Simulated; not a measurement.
# O7Mg2P2, PBE: a self-consistent calculation at fixed positions

Program: an electronic-structure code (development build), plane waves with its own PAW datasets. The cell is a slab in vacuum. It was generated, and needn't be a real material.

## Input

Lengths are in Å, energies in eV and positions fractional. Keys for the starting density, mixing and convergence are left out.

```yaml
crystal:
  lattice:
    - [4.555253, 0.0, 0.0]
    - [-0.038098, -8.274657, 0.0]
    - [0.0, 0.0, 20.9799794]
  atoms:
    - { symbol: O, position: [0.120112, 0.649109, 0.52994002] }
    - { symbol: O, position: [0.321049, 0.007739, 0.45018453] }
    - { symbol: O, position: [0.751907, 0.503349, 0.46117746] }
    - { symbol: O, position: [0.741479, 0.813069, 0.45663968] }
    - { symbol: O, position: [0.328974, 0.308347, 0.44927215] }
    - { symbol: Mg, position: [0.619757, 0.34706, 0.52992828] }
    - { symbol: Mg, position: [0.623484, 0.956267, 0.52707375] }
    - { symbol: P, position: [0.125686, 0.151331, 0.44207809] }
    - { symbol: P, position: [0.951665, 0.655902, 0.46182245] }
    - { symbol: O, position: [0.874807, 0.147063, 0.49808948] }
    - { symbol: O, position: [0.37569, 0.157189, 0.55792191] }
kpoints:
  mp_grid: { grid: [4, 2, 1], shift: [0.5, 0.0, 0.0] }
magnetization:
  spin_polarized: false
scf:
  occupations: { method: fermi_dirac }
hamiltonian:
  pseudopotentials: { kind: paw }
  xc: pbe
basis:
  ecutwfc: 420
efield:
  axis: 3
  dipole_correction: true
  amplitude: -0.019
```

## Result

- Free energy: -9328.8313 eV per cell, -848.0756 eV per atom (its zero depends on the PAW datasets)
- Energy extrapolated to zero smearing: -9328.7444 eV per cell
- Valence electrons: 72
- k-points at the start of the run: 4
- Spin: not polarised

Electrons near each atom are the smooth valence density's integral over a sphere (radii in Å: O 0.95, Mg 1.40, P 1.39). The spheres may overlap, only waves up to 11 Å⁻¹ are summed, and the values aren't ionic charges.

| Atom | Electrons |
|---|---|
| O 1 | 5.66 |
| O 2 | 5.84 |
| O 3 | 5.81 |
| O 4 | 5.74 |
| O 5 | 5.72 |
| Mg 6 | 9.17 |
| Mg 7 | 9.22 |
| P 8 | 7.62 |
| P 9 | 7.26 |
| O 10 | 5.77 |
| O 11 | 5.48 |

Long-wave Fourier components of the smooth valence density, as the integral over the cell of the density times exp(-iG·r), in electrons:

| h k l | d, Å | Re | Im |
|---|---|---|---|
| 0 0 1 | 20.980 | -69.1 | -3.04 |
| 0 0 2 | 10.490 | 60.7 | 5.35 |
| 0 1 0 | 8.275 | 7.21 | -10.2 |
| 0 1 1 | 7.698 | -5.63 | 9.95 |
| 0 1 -1 | 7.698 | -7.92 | 9.18 |
| 0 0 3 | 6.993 | -48.6 | -6.40 |
| 0 1 2 | 6.497 | 3.40 | -8.58 |
| 0 1 -2 | 6.497 | 7.78 | -7.07 |
| 0 1 3 | 5.341 | -0.93 | 6.49 |
| 0 1 -3 | 5.341 | -6.98 | 4.29 |
| 0 0 4 | 5.245 | 34.4 | 5.99 |
| 1 0 0 | 4.555 | -8.36 | 7.28 |
| 1 0 1 | 4.452 | 7.48 | -10.0 |
| 1 0 -1 | 4.452 | 8.39 | -5.29 |

This state isn't known to be the ground state.
